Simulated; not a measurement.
# Ga2CdSe4, a composed functional: a self-consistent calculation at fixed positions

Program: an electronic-structure code (development build), plane waves with its own PAW datasets. The cell is a known structure type with other elements put in, at an estimated volume. It was generated, and needn't be a real material.

## Input

Lengths are in Å, energies in eV and positions fractional. Keys for the starting density, mixing and convergence are left out.

```yaml
crystal:
  lattice:
    - [0.0, 5.75984, 0.0]
    - [5.75984, 0.0, 0.0]
    - [2.87992, 2.87992, -5.203069]
  atoms:
    - { symbol: Ga, position: [0.5, 0.5, 0.0] }
    - { symbol: Ga, position: [0.75, 0.25, 0.5] }
    - { symbol: Cd, position: [0.0, 0.0, 0.0] }
    - { symbol: Se, position: [0.4, 0.41, 0.72] }
    - { symbol: Se, position: [0.59, 0.12, 0.28] }
    - { symbol: Se, position: [0.88, 0.87, 0.72] }
    - { symbol: Se, position: [0.13, 0.6, 0.28] }
kpoints:
  mp_grid: { grid: [4, 4, 4], shift: [0.0, 0.0, 0.0] }
magnetization:
  spin_polarized: false
scf:
  occupations: { method: fermi_dirac }
  lower_state_search: "off"
hamiltonian:
  pseudopotentials: { kind: paw }
  xc: { exchange: rpw86, correlation: pbe }
basis:
  ecutwfc: 420
```

## Result

- Free energy: -37942.8177 eV per cell, -5420.4025 eV per atom (its zero depends on the PAW datasets)
- Energy extrapolated to zero smearing: -37942.8176 eV per cell
- Valence electrons: 110
- k-points at the start of the run: 14
- Spin: not polarised

Electrons near each atom are the smooth valence density's integral over a sphere (radii in Å: Ga 1.40, Cd 1.40, Se 1.40). The spheres may overlap, only waves up to 11 Å⁻¹ are summed, and the values aren't ionic charges.

| Atom | Electrons |
|---|---|
| Ga 1 | 12.23 |
| Ga 2 | 12.30 |
| Cd 3 | 18.84 |
| Se 4 | 15.13 |
| Se 5 | 15.13 |
| Se 6 | 15.13 |
| Se 7 | 15.13 |

Long-wave Fourier components of the smooth valence density, as its integral over the cell times exp(-iG·r), in electrons:

| h k l | d, Å | Re | Im |
|---|---|---|---|
| 0 0 1 | 5.203 | 6.75 | 0.00 |
| 0 1 0 | 5.039 | 2.64 | -9.71 |
| 0 1 1 | 5.039 | 2.64 | 9.71 |
| 1 0 0 | 5.039 | 2.64 | 9.71 |
| 1 0 1 | 5.039 | 2.64 | -9.71 |
| 1 1 1 | 4.073 | 16.1 | 0.00 |
| 1 -1 0 | 4.073 | 16.1 | 0.00 |
| 1 1 0 | 3.207 | 32.7 | 44.3 |
| 1 1 2 | 3.207 | 32.7 | -44.3 |
| 1 -1 1 | 3.207 | 32.7 | 44.3 |
| 1 -1 -1 | 3.207 | 32.7 | -44.3 |
| 0 1 2 | 2.971 | 7.97 | -9.51 |
| 0 1 -1 | 2.971 | 7.97 | 9.51 |
| 1 0 2 | 2.971 | 7.97 | 9.51 |

This state isn't known to be the ground state.
